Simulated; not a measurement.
# Mo4Au2Sr2, PBE: a self-consistent calculation at fixed positions

Program: an electronic-structure code (development build), plane waves with its own PAW datasets. The cell is disordered. It was generated, and needn't be a real material.

## Input

Lengths are in Å, energies in eV and positions fractional. Keys for the starting density, mixing and convergence are left out.

```yaml
crystal:
  lattice:
    - [5.277422, 0.587197, -0.217761]
    - [0.786791, 5.817547, -0.127018]
    - [-0.667204, -2.204292, 5.466333]
  atoms:
    - { symbol: Mo, position: [0.376925, 0.059385, 0.249662] }
    - { symbol: Mo, position: [0.535694, 0.185964, 0.713126] }
    - { symbol: Mo, position: [0.987414, 0.314772, 0.498199] }
    - { symbol: Mo, position: [0.429442, 0.60511, 0.621807] }
    - { symbol: Au, position: [0.288954, 0.661017, 0.212153] }
    - { symbol: Au, position: [0.636662, 0.285389, 0.155998] }
    - { symbol: Sr, position: [0.811198, 0.738594, 0.367116] }
    - { symbol: Sr, position: [0.057266, 0.254896, 0.933807] }
kpoints:
  mp_grid: { grid: [4, 4, 4], shift: [0.5, 0.0, 0.5] }
magnetization:
  spin_polarized: false
scf:
  occupations: { method: fermi_dirac }
  lower_state_search: "off"
hamiltonian:
  pseudopotentials: { kind: paw }
  xc: pbe
basis:
  ecutwfc: 420
```

## Result

- Free energy: -53198.5272 eV per cell, -6649.8159 eV per atom (its zero depends on the PAW datasets)
- Energy extrapolated to zero smearing: -53198.3837 eV per cell
- Valence electrons: 114
- k-points at the start of the run: 32
- Spin: not polarised

Electrons near each atom are the smooth valence density's integral over a sphere (radii in Å: Mo 1.40, Au 1.40, Sr 1.40). The spheres may overlap, only waves up to 11 Å⁻¹ are summed, and the values aren't ionic charges.

| Atom | Electrons |
|---|---|
| Mo 1 | 13.09 |
| Mo 2 | 12.85 |
| Mo 3 | 12.76 |
| Mo 4 | 12.49 |
| Au 5 | 18.33 |
| Au 6 | 18.58 |
| Sr 7 | 8.52 |
| Sr 8 | 8.57 |

Long-wave Fourier components of the smooth valence density, as its integral over the cell times exp(-iG·r), in electrons:

| h k l | d, Å | Re | Im |
|---|---|---|---|
| 0 0 1 | 5.399 | -7.76 | -24.2 |
| 0 1 0 | 5.280 | -11.2 | -20.2 |
| 1 0 0 | 5.127 | -22.5 | -8.48 |
| 0 1 -1 | 4.774 | -3.47 | -8.13 |
| 1 1 0 | 4.075 | 13.6 | 1.76 |
| 1 1 -1 | 4.059 | 7.14 | 13.1 |
| 1 0 -1 | 3.927 | 2.02 | -4.39 |
| 1 0 1 | 3.538 | -8.44 | 1.91 |
| 1 -1 0 | 3.378 | -18.8 | 2.03 |
| 0 1 1 | 3.220 | 11.1 | -6.68 |
| 1 -1 1 | 3.114 | -14.0 | 4.38 |
| 0 1 -2 | 2.881 | -0.85 | -14.5 |
| 0 2 -1 | 2.826 | -1.78 | -3.47 |
| 1 2 -1 | 2.792 | 17.1 | -24.2 |

This state isn't known to be the ground state.
